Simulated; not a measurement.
# O9BaTa2Tl2, PBE: a self-consistent calculation at fixed positions

Program: an electronic-structure code (development build), plane waves with its own PAW datasets. The cell is a known structure type with other elements put in, at an estimated volume. It was generated, and needn't be a real material.

## Input

Lengths are in Å, energies in eV and positions fractional. Keys for the starting density, mixing and convergence are left out.

```yaml
crystal:
  lattice:
    - [0.0, 3.93766, 0.0]
    - [3.93766, 0.0, 0.0]
    - [1.96883, 1.96883, -12.829662]
  atoms:
    - { symbol: O, position: [0.34032, 0.34032, 0.31936] }
    - { symbol: O, position: [0.65968, 0.65968, 0.68064] }
    - { symbol: Ba, position: [0.0, 0.0, 0.0] }
    - { symbol: Ta, position: [0.412, 0.412, 0.176] }
    - { symbol: Ta, position: [0.588, 0.588, 0.824] }
    - { symbol: O, position: [0.5, 0.5, 0.0] }
    - { symbol: O, position: [0.75, 0.25, 0.5] }
    - { symbol: O, position: [0.25, 0.75, 0.5] }
    - { symbol: O, position: [0.92127, 0.42127, 0.15746] }
    - { symbol: O, position: [0.42127, 0.92127, 0.15746] }
    - { symbol: O, position: [0.07873, 0.57873, 0.84254] }
    - { symbol: O, position: [0.57873, 0.07873, 0.84254] }
    - { symbol: Tl, position: [0.20187, 0.20187, 0.59626] }
    - { symbol: Tl, position: [0.79813, 0.79813, 0.40374] }
kpoints:
  mp_grid: { grid: [5, 5, 2], shift: [0.0, 0.0, 0.0] }
magnetization:
  spin_polarized: false
scf:
  occupations: { method: fermi_dirac, width: 0.0562 }
  lower_state_search: "off"
hamiltonian:
  pseudopotentials: { kind: paw }
  xc: pbe
basis:
  ecutwfc: 420
```

## Result

- Free energy: -53814.1463 eV per cell, -3843.8676 eV per atom (its zero depends on the PAW datasets)
- Energy extrapolated to zero smearing: -53814.1279 eV per cell
- Valence electrons: 116
- k-points at the start of the run: 18
- Spin: not polarised

Electrons near each atom are the smooth valence density's integral over a sphere (radii in Å: O 0.95, Ba 1.40, Ta 1.40, Tl 1.40). The spheres may overlap, only waves up to 11 Å⁻¹ are summed, and the values aren't ionic charges.

| Atom | Electrons |
|---|---|
| O 1 | 5.65 |
| O 2 | 5.65 |
| Ba 3 | 7.46 |
| Ta 4 | 12.00 |
| Ta 5 | 12.00 |
| O 6 | 5.66 |
| O 7 | 5.52 |
| O 8 | 5.52 |
| O 9 | 5.79 |
| O 10 | 5.79 |
| O 11 | 5.79 |
| O 12 | 5.79 |
| Tl 13 | 11.05 |
| Tl 14 | 11.05 |

Long-wave Fourier components of the smooth valence density, as its integral over the cell times exp(-iG·r), in electrons:

| h k l | d, Å | Re | Im |
|---|---|---|---|
| 0 0 1 | 12.830 | 2.08 | 0.00 |
| 0 0 2 | 6.415 | 3.30 | 0.00 |
| 0 0 3 | 4.277 | -23.0 | 0.00 |
| 0 1 0 | 3.892 | -14.4 | 0.00 |
| 0 1 1 | 3.892 | -14.4 | 0.00 |
| 1 0 0 | 3.892 | -14.4 | 0.00 |
| 1 0 1 | 3.892 | -14.4 | 0.00 |
| 0 1 2 | 3.577 | -1.83 | 0.00 |
| 0 1 -1 | 3.577 | -1.83 | 0.00 |
| 1 0 2 | 3.577 | -1.83 | 0.00 |
| 1 0 -1 | 3.577 | -1.83 | 0.00 |
| 0 0 4 | 3.207 | -11.5 | 0.00 |
| 0 1 -2 | 3.124 | 23.0 | 0.00 |
| 1 0 -2 | 3.124 | 23.0 | 0.00 |

This state isn't known to be the ground state.
